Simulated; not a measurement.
# Fe4O8H4, r2SCAN: a self-consistent calculation at fixed positions

Program: an electronic-structure code (development build), plane waves with its own PAW datasets. The cell is strained, with displaced atoms. It was generated, and needn't be a real material.

## Input

Lengths are in Å, energies in eV and positions fractional. Keys for the starting density, mixing and convergence are left out.

```yaml
crystal:
  lattice:
    - [9.797091, -0.184717, 0.080185]
    - [-0.056005, 3.00731, 0.025709]
    - [0.037065, 0.039196, 4.481328]
  atoms:
    - { symbol: Fe, position: [0.860316, 0.232648, 0.0558] }
    - { symbol: Fe, position: [0.648057, 0.771197, 0.55309] }
    - { symbol: Fe, position: [0.355513, 0.239866, 0.442512] }
    - { symbol: Fe, position: [0.145866, 0.73253, 0.971082] }
    - { symbol: O, position: [0.201181, 0.222132, 0.71021] }
    - { symbol: O, position: [0.292922, 0.74961, 0.20935] }
    - { symbol: O, position: [0.700682, 0.228043, 0.791942] }
    - { symbol: O, position: [0.806921, 0.767849, 0.285454] }
    - { symbol: O, position: [0.048644, 0.236501, 0.208523] }
    - { symbol: O, position: [0.443396, 0.769272, 0.705321] }
    - { symbol: O, position: [0.563047, 0.250715, 0.295628] }
    - { symbol: O, position: [0.939562, 0.736899, 0.809839] }
    - { symbol: H, position: [0.084014, 0.249694, 0.421604] }
    - { symbol: H, position: [0.42463, 0.735015, 0.912338] }
    - { symbol: H, position: [0.590985, 0.213623, 0.093708] }
    - { symbol: H, position: [0.917177, 0.744333, 0.5836] }
kpoints:
  mp_grid: { grid: [2, 6, 4], shift: [0.0, 0.0, 0.0] }
magnetization:
  spin_polarized: false
scf:
  occupations: { method: fermi_dirac }
  lower_state_search: "off"
hamiltonian:
  pseudopotentials: { kind: paw }
  xc: r2scan
basis:
  ecutwfc: 500
```

## Result

- Free energy: -22552.3874 eV per cell, -1409.5242 eV per atom (its zero depends on the PAW datasets)
- Energy extrapolated to zero smearing: -22552.2207 eV per cell
- Valence electrons: 116
- k-points at the start of the run: 28
- Spin: not polarised

Electrons near each atom are the smooth valence density's integral over a sphere (radii in Å: Fe 1.40, O 0.95, H 0.66). The spheres may overlap, only waves up to 11 Å⁻¹ are summed, and the values aren't ionic charges.

| Atom | Electrons |
|---|---|
| Fe 1 | 16.58 |
| Fe 2 | 16.24 |
| Fe 3 | 16.14 |
| Fe 4 | 16.31 |
| O 5 | 5.67 |
| O 6 | 5.72 |
| O 7 | 5.69 |
| O 8 | 5.72 |
| O 9 | 5.86 |
| O 10 | 5.89 |
| O 11 | 5.89 |
| O 12 | 5.83 |
| H 13 | 0.92 |
| H 14 | 1.11 |
| H 15 | 1.11 |
| H 16 | 0.88 |

Long-wave Fourier components of the smooth valence density, as the integral over the cell of the density times exp(-iG·r), in electrons:

| h k l | d, Å | Re | Im |
|---|---|---|---|
| 1 0 0 | 9.791 | 1.12 | 0.38 |
| 2 0 0 | 4.896 | -13.2 | 0.68 |
| 0 0 1 | 4.480 | 1.09 | -2.70 |
| 1 0 1 | 4.100 | 31.2 | -2.49 |
| 1 0 -1 | 4.048 | 33.8 | 1.37 |
| 2 0 1 | 3.333 | 12.5 | -0.09 |
| 2 0 -1 | 3.278 | -10.7 | 0.31 |
| 3 0 0 | 3.264 | 0.73 | 2.34 |
| 0 1 0 | 3.005 | 4.71 | -0.06 |
| 1 -1 0 | 2.904 | -1.71 | 2.35 |
| 1 1 0 | 2.843 | -1.45 | 2.56 |
| 3 0 1 | 2.659 | -30.0 | 2.37 |
| 3 0 -1 | 2.617 | -31.9 | 1.21 |
| 2 -1 0 | 2.605 | -20.1 | 2.16 |

This state isn't known to be the ground state. Spin polarisation was switched off, and a magnetic state may lie much lower.
